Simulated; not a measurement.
# Er8, PBE: a self-consistent calculation at fixed positions

Program: an electronic-structure code (development build), plane waves with its own PAW datasets. The cell is disordered. It was generated, and needn't be a real material.

## Input

Lengths are in Å, energies in eV and positions fractional. Keys for the starting density, mixing and convergence are left out.

```yaml
crystal:
  lattice:
    - [7.667568, 0.056227, -0.71306]
    - [-1.457181, 5.240102, -0.570999]
    - [-0.185398, -0.74302, 6.903947]
  atoms:
    - { symbol: Er, position: [0.485699, 0.271454, 0.465022] }
    - { symbol: Er, position: [0.816081, 0.696799, 0.796882] }
    - { symbol: Er, position: [0.213239, 0.069961, 0.033956] }
    - { symbol: Er, position: [0.140597, 0.603355, 0.274414] }
    - { symbol: Er, position: [0.062971, 0.308592, 0.644733] }
    - { symbol: Er, position: [0.614391, 0.765952, 0.265827] }
    - { symbol: Er, position: [0.728083, 0.251059, 0.053222] }
    - { symbol: Er, position: [0.421088, 0.80958, 0.703626] }
kpoints:
  mp_grid: { grid: [3, 4, 3], shift: [0.5, 0.0, 0.5] }
magnetization:
  spin_polarized: false
scf:
  occupations: { method: fermi_dirac }
  lower_state_search: "off"
hamiltonian:
  pseudopotentials: { kind: paw }
  xc: pbe
basis:
  ecutwfc: 420
```

## Result

- Free energy: -96686.7910 eV per cell, -12085.8489 eV per atom (its zero depends on the PAW datasets)
- Energy extrapolated to zero smearing: -96684.6483 eV per cell
- Valence electrons: 176
- k-points at the start of the run: 19
- Spin: not polarised

Electrons near each atom are the smooth valence density's integral over a sphere (radii in Å: Er 1.40). The spheres may overlap, only waves up to 11 Å⁻¹ are summed, and the values aren't ionic charges.

| Atom | Electrons |
|---|---|
| Er 1 | 20.09 |
| Er 2 | 20.05 |
| Er 3 | 20.04 |
| Er 4 | 20.02 |
| Er 5 | 19.96 |
| Er 6 | 20.01 |
| Er 7 | 20.05 |
| Er 8 | 20.10 |

Long-wave Fourier components of the smooth valence density, as its integral over the cell times exp(-iG·r), in electrons:

| h k l | d, Å | Re | Im |
|---|---|---|---|
| 1 0 0 | 7.340 | -11.7 | -2.71 |
| 0 0 1 | 6.699 | 1.64 | -0.75 |
| 1 0 -1 | 5.455 | 18.5 | 2.99 |
| 0 1 0 | 5.145 | -4.77 | 2.36 |
| 1 -1 0 | 4.908 | -9.97 | 1.98 |
| 0 1 -1 | 4.650 | 22.5 | -5.11 |
| 1 0 1 | 4.560 | 12.9 | 24.5 |
| 1 -1 1 | 4.180 | -3.08 | -9.41 |
| 1 -1 -1 | 3.770 | 1.70 | -26.0 |
| 1 1 0 | 3.748 | -24.7 | -19.1 |
| 1 1 -1 | 3.716 | -15.3 | -3.74 |
| 0 1 1 | 3.679 | 16.9 | 4.42 |
| 2 0 0 | 3.670 | -5.77 | -26.8 |
| 2 0 -1 | 3.491 | -7.38 | -15.7 |

This state isn't known to be the ground state.
